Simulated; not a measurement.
# K2TeBr6, r2SCAN: a self-consistent calculation at fixed positions

Program: an electronic-structure code (development build), plane waves with its own PAW datasets. The cell is a slab in vacuum. It was generated, and needn't be a real material.

## Input

Lengths are in Å, energies in eV and positions fractional. Keys for the starting density, mixing and convergence are left out.

```yaml
crystal:
  lattice:
    - [7.146298, 0.0, 0.0]
    - [3.794256, 6.614756, 0.0]
    - [0.0, 0.0, 20.53259971]
  atoms:
    - { symbol: K, position: [0.526444, 0.510523, 0.57821089] }
    - { symbol: K, position: [0.856919, 0.8072, 0.43423881] }
    - { symbol: Te, position: [0.116338, 0.191016, 0.49716668] }
    - { symbol: Br, position: [0.003281, 0.502172, 0.58067452] }
    - { symbol: Br, position: [0.52661, 0.023634, 0.58411067] }
    - { symbol: Br, position: [0.342053, 0.843637, 0.41397583] }
    - { symbol: Br, position: [0.83818, 0.34834, 0.42812052] }
    - { symbol: Br, position: [0.3256, 0.293707, 0.42358951] }
    - { symbol: Br, position: [0.010838, 0.979683, 0.58602417] }
kpoints:
  mp_grid: { grid: [3, 3, 1], shift: [0.5, 0.0, 0.0] }
magnetization:
  spin_polarized: false
scf:
  occupations: { method: fermi_dirac, width: 0.133 }
  lower_state_search: "off"
hamiltonian:
  pseudopotentials: { kind: paw }
  xc: r2scan
efield:
  axis: 3
  dipole_correction: true
  amplitude: -0.198
basis:
  ecutwfc: 500
```

## Result

- Free energy: -26844.7949 eV per cell, -2982.7550 eV per atom (its zero depends on the PAW datasets)
- Energy extrapolated to zero smearing: -26844.7928 eV per cell
- Valence electrons: 76
- k-points at the start of the run: 5
- Spin: not polarised

Electrons near each atom are the smooth valence density's integral over a sphere (radii in Å: K 1.40, Te 1.40, Br 1.40). The spheres may overlap, only waves up to 11 Å⁻¹ are summed, and the values aren't ionic charges.

| Atom | Electrons |
|---|---|
| K 1 | 7.77 |
| K 2 | 7.77 |
| Te 3 | 14.06 |
| Br 4 | 6.05 |
| Br 5 | 6.05 |
| Br 6 | 6.06 |
| Br 7 | 6.31 |
| Br 8 | 6.15 |
| Br 9 | 6.06 |

Long-wave Fourier components of the smooth valence density, as the integral over the cell of the density times exp(-iG·r), in electrons:

| h k l | d, Å | Re | Im |
|---|---|---|---|
| 0 0 1 | 20.533 | -67.6 | 1.12 |
| 0 0 2 | 10.266 | 45.8 | -1.27 |
| 0 0 3 | 6.844 | -18.8 | 0.09 |
| 0 1 0 | 6.615 | 4.57 | -10.8 |
| 1 1 0 | 6.375 | -6.82 | -12.4 |
| 0 1 1 | 6.296 | -3.93 | 9.90 |
| 0 1 -1 | 6.296 | -4.51 | 11.7 |
| 1 0 0 | 6.199 | 10.2 | -6.88 |
| 1 1 1 | 6.088 | 5.32 | 14.1 |
| 1 1 -1 | 6.088 | 7.88 | 9.92 |
| 1 0 1 | 5.934 | -11.7 | 5.54 |
| 1 0 -1 | 5.934 | -8.78 | 7.64 |
| 0 1 2 | 5.561 | 2.99 | -8.96 |
| 0 1 -2 | 5.561 | 3.96 | -12.8 |

This state isn't known to be the ground state.
